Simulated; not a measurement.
# Tl2Se4Al2, a composed functional: a self-consistent calculation at fixed positions

Program: an electronic-structure code (development build), plane waves with its own PAW datasets. The cell matches entry 7221238 of the Crystallography Open Database, at 1.026 times its volume per atom.

## Input

Lengths are in Å, energies in eV and positions fractional. Keys for the starting density, mixing and convergence are left out.

```yaml
crystal:
  lattice:
    - [0.0, 0.0, 6.378982]
    - [4.100198, -4.100198, 3.189491]
    - [4.100198, 4.100198, -3.189491]
  atoms:
    - { symbol: Tl, position: [0.25, 0.0, 0.0] }
    - { symbol: Tl, position: [0.75, 0.0, 0.0] }
    - { symbol: Se, position: [0.6667, 0.5, 0.8334] }
    - { symbol: Se, position: [0.1667, 0.1666, 0.5] }
    - { symbol: Se, position: [0.3333, 0.5, 0.1666] }
    - { symbol: Se, position: [0.8333, 0.8334, 0.5] }
    - { symbol: Al, position: [0.75, 0.5, 0.5] }
    - { symbol: Al, position: [0.25, 0.5, 0.5] }
kpoints:
  mp_grid: { grid: [4, 3, 3], shift: [0.5, 0.0, 0.0] }
magnetization:
  spin_polarized: false
scf:
  occupations: { method: gaussian, width: 0.0168 }
  lower_state_search: "off"
hamiltonian:
  pseudopotentials: { kind: paw }
  xc: { exchange: { pbe: 0.17, rpbe: 0.83 }, correlation: lyp }
basis:
  ecutwfc: 420
```

## Result

- Free energy: -45866.7324 eV per cell, -5733.3416 eV per atom (its zero depends on the PAW datasets)
- Energy extrapolated to zero smearing: -45866.7324 eV per cell
- Valence electrons: 96
- k-points at the start of the run: 12
- Spin: not polarised

Electrons near each atom are the smooth valence density's integral over a sphere (radii in Å: Tl 1.40, Se 1.40, Al 1.40). The spheres may overlap, only waves up to 11 Å⁻¹ are summed, and the values aren't ionic charges.

| Atom | Electrons |
|---|---|
| Tl 1 | 11.15 |
| Tl 2 | 11.15 |
| Se 3 | 15.08 |
| Se 4 | 15.08 |
| Se 5 | 15.08 |
| Se 6 | 15.08 |
| Al 7 | 2.04 |
| Al 8 | 2.04 |

Long-wave Fourier components of the smooth valence density, as its integral over the cell times exp(-iG·r), in electrons:

| h k l | d, Å | Re | Im |
|---|---|---|---|
| 0 0 1 | 5.799 | 3.32 | 0.00 |
| 0 1 0 | 5.799 | 3.32 | 0.00 |
| 0 1 1 | 4.100 | -5.48 | 0.00 |
| 0 1 -1 | 4.100 | -5.48 | 0.00 |
| 2 1 -1 | 3.189 | 29.8 | 0.00 |
| 1 0 1 | 3.179 | -34.1 | 0.00 |
| 1 0 -2 | 3.179 | 34.1 | 0.00 |
| 1 1 1 | 3.179 | 34.1 | 0.00 |
| 1 1 -2 | 3.179 | -34.1 | 0.00 |
| 1 2 0 | 3.179 | -34.1 | 0.00 |
| 1 2 -1 | 3.179 | 34.1 | 0.00 |
| 1 -1 0 | 3.179 | 34.1 | 0.00 |
| 1 -1 -1 | 3.179 | -34.1 | 0.00 |
| 0 0 2 | 2.899 | 24.5 | 0.00 |

This state isn't known to be the ground state.
